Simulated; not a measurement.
# Cl4Be2, Hartree-Fock: a self-consistent calculation at fixed positions

Program: an electronic-structure code (development build), plane waves with its own PAW datasets. The cell is a known structure type with other elements put in, at an estimated volume. It was generated, and needn't be a real material.

## Input

Lengths are in Å, energies in eV and positions fractional. Keys for the starting density, mixing and convergence are left out.

```yaml
crystal:
  lattice:
    - [0.0, 0.0, 5.311181]
    - [5.336094, 0.0, 0.0]
    - [2.668047, 4.984921, -2.655591]
  atoms:
    - { symbol: Cl, position: [0.11501, 0.09919, 0.23002] }
    - { symbol: Cl, position: [0.88499, 0.90081, 0.76998] }
    - { symbol: Cl, position: [0.38499, 0.32921, 0.76998] }
    - { symbol: Cl, position: [0.61501, 0.67079, 0.23002] }
    - { symbol: Be, position: [0.25, 0.0, 0.0] }
    - { symbol: Be, position: [0.75, 0.0, 0.0] }
kpoints:
  mp_grid: { grid: [2, 2, 2], shift: [0, 0, 0] }
magnetization:
  spin_polarized: false
scf:
  occupations: { method: fermi_dirac }
hamiltonian:
  pseudopotentials: { kind: paw }
  xc: hf
basis:
  ecutwfc: 420
```

## Result

The hybrid ran on the mesh above. Its free energy and density were then corrected to a 4×4×4 mesh, by adding the change that a PBE run showed between the two meshes.

- Free energy: -4449.7032 eV per cell, -741.6172 eV per atom (its zero depends on the PAW datasets)
- Valence electrons: 32
- k-points at the start of the run: 5
- Spin: not polarised

Electrons near each atom are the smooth valence density's integral over a sphere (radii in Å: Cl 1.28, Be 1.31). The spheres may overlap, only waves up to 11 Å⁻¹ are summed, and the values aren't ionic charges.

| Atom | Electrons |
|---|---|
| Cl 1 | 6.32 |
| Cl 2 | 6.32 |
| Cl 3 | 6.32 |
| Cl 4 | 6.32 |
| Be 5 | 2.18 |
| Be 6 | 2.18 |

Long-wave Fourier components of the smooth valence density, as its integral over the cell times exp(-iG·r), in electrons:

| h k l | d, Å | Re | Im |
|---|---|---|---|
| 0 0 1 | 4.985 | 4.94 | 0.00 |
| 0 1 0 | 4.705 | 5.53 | 0.00 |
| 0 1 1 | 4.705 | 5.53 | 0.00 |
| 1 1 -1 | 3.004 | 13.6 | 0.00 |
| 1 1 1 | 3.004 | -13.6 | 0.00 |
| 1 -1 0 | 3.004 | 13.6 | 0.00 |
| 1 -1 -2 | 3.004 | -13.6 | 0.00 |
| 0 1 2 | 2.821 | -1.05 | 0.00 |
| 0 1 -1 | 2.821 | -1.05 | 0.00 |
| 0 2 1 | 2.668 | -9.60 | 0.00 |
| 2 0 -1 | 2.656 | 11.1 | 0.00 |
| 0 0 2 | 2.493 | -9.18 | 0.00 |
| 0 2 0 | 2.352 | -0.83 | 0.00 |
| 0 2 2 | 2.352 | -0.83 | 0.00 |

This state isn't known to be the ground state.
